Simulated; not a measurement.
# CaAl2Ge2, r2SCAN: a self-consistent calculation at fixed positions

Program: an electronic-structure code (development build), plane waves with its own PAW datasets. The cell is a slab in vacuum. It was generated, and needn't be a real material.

## Input

Lengths are in Å, energies in eV and positions fractional. Keys for the starting density, mixing and convergence are left out.

```yaml
crystal:
  lattice:
    - [4.126739, 0.0, 0.0]
    - [-2.064768, -3.573145, 0.0]
    - [0.0, 0.0, 18.675091]
  atoms:
    - { symbol: Ca, position: [0.95844, 0.007054, 0.061688] }
    - { symbol: Al, position: [0.740701, 0.382254, 0.279433] }
    - { symbol: Al, position: [0.407817, 0.622941, 0.200272] }
    - { symbol: Ge, position: [0.626208, 0.233587, 0.148238] }
    - { symbol: Ge, position: [0.331206, 0.680279, 0.348878] }
kpoints:
  mp_grid: { grid: [5, 5, 1], shift: [0.0, 0.0, 0.0] }
magnetization:
  spin_polarized: false
scf:
  occupations: { method: fermi_dirac }
  lower_state_search: "off"
hamiltonian:
  pseudopotentials: { kind: paw }
  xc: r2scan
basis:
  ecutwfc: 500
```

## Result

- Free energy: -11507.2209 eV per cell, -2301.4442 eV per atom (its zero depends on the PAW datasets)
- Energy extrapolated to zero smearing: -11507.1791 eV per cell
- Valence electrons: 44
- k-points at the start of the run: 13
- Spin: not polarised

Electrons near each atom are the smooth valence density's integral over a sphere (radii in Å: Ca 1.40, Al 1.40, Ge 1.40). The spheres may overlap, only waves up to 11 Å⁻¹ are summed, and the values aren't ionic charges.

| Atom | Electrons |
|---|---|
| Ca 1 | 8.48 |
| Al 2 | 2.11 |
| Al 3 | 2.18 |
| Ge 4 | 13.34 |
| Ge 5 | 12.71 |

Long-wave Fourier components of the smooth valence density, as its integral over the cell times exp(-iG·r), in electrons:

| h k l | d, Å | Re | Im |
|---|---|---|---|
| 0 0 1 | 18.675 | 9.55 | -31.6 |
| 0 0 2 | 9.338 | -6.08 | -7.17 |
| 0 0 3 | 6.225 | 2.77 | -12.7 |
| 0 0 4 | 4.669 | -17.6 | -7.76 |
| 0 0 5 | 3.735 | -3.47 | 14.9 |
| 1 -1 0 | 3.574 | -8.88 | 3.96 |
| 0 1 0 | 3.573 | 1.63 | -1.39 |
| 1 0 0 | 3.573 | -7.38 | 0.46 |
| 1 -1 1 | 3.511 | 6.68 | 2.83 |
| 1 -1 -1 | 3.511 | 1.72 | -16.5 |
| 0 1 1 | 3.510 | 8.07 | -10.3 |
| 0 1 -1 | 3.510 | 9.80 | -13.4 |
| 1 0 1 | 3.509 | 3.51 | 19.6 |
| 1 0 -1 | 3.509 | 4.27 | 2.50 |

This state isn't known to be the ground state.
